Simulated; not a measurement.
# NiMo, r2SCAN: a self-consistent calculation at fixed positions

Program: an electronic-structure code (development build), plane waves with its own PAW datasets. The cell is a known structure type with other elements put in, then strained and with its atoms displaced. It was generated, and needn't be a real material.

## Input

Lengths are in Å, energies in eV and positions fractional. Keys for the starting density, mixing and convergence are left out.

```yaml
crystal:
  lattice:
    - [2.846802, 0.043194, 0.012753]
    - [0.043194, 2.88338, -0.070524]
    - [0.012753, -0.070524, 2.868984]
  atoms:
    - { symbol: Ni, position: [0.988882, 0.992247, 0.036033] }
    - { symbol: Mo, position: [0.567068, 0.579074, 0.489238] }
kpoints:
  mp_grid: { grid: [6, 6, 6], shift: [0.5, 0.0, 0.5] }
magnetization:
  spin_polarized: false
scf:
  occupations: { method: cold, width: 0.094 }
  lower_state_search: "off"
hamiltonian:
  pseudopotentials: { kind: paw }
  xc: r2scan
basis:
  ecutwfc: 500
```

## Result

- Free energy: -10811.5994 eV per cell, -5405.7997 eV per atom (its zero depends on the PAW datasets)
- Energy extrapolated to zero smearing: -10811.5989 eV per cell
- Valence electrons: 32
- k-points at the start of the run: 108
- Spin: not polarised

Electrons near each atom are the smooth valence density's integral over a sphere (radii in Å: Ni 1.38, Mo 1.40). The spheres may overlap, only waves up to 11 Å⁻¹ are summed, and the values aren't ionic charges.

| Atom | Electrons |
|---|---|
| Ni 1 | 18.67 |
| Mo 2 | 13.25 |

Long-wave Fourier components of the smooth valence density, as the integral over the cell of the density times exp(-iG·r), in electrons:

| h k l | d, Å | Re | Im |
|---|---|---|---|
| 0 1 0 | 2.880 | 6.86 | 4.22 |
| 0 0 1 | 2.866 | 5.65 | -3.52 |
| 1 0 0 | 2.846 | 6.61 | 3.96 |
| 0 1 -1 | 2.083 | 14.3 | 0.46 |
| 1 1 0 | 2.056 | 13.4 | -2.32 |
| 1 0 1 | 2.030 | 14.6 | -3.18 |
| 1 0 -1 | 2.009 | 13.9 | 1.03 |
| 1 -1 0 | 1.994 | 14.7 | 0.54 |
| 0 1 1 | 1.983 | 14.1 | -3.60 |
| 1 1 -1 | 1.693 | 6.68 | 5.56 |
| 1 -1 1 | 1.669 | 5.71 | -2.20 |
| 1 1 1 | 1.649 | 6.73 | 1.20 |
| 1 -1 -1 | 1.606 | 5.51 | 2.03 |
| 0 2 0 | 1.440 | 8.43 | -0.90 |

This state isn't known to be the ground state. Spin polarisation was switched off, and a magnetic state may lie much lower.
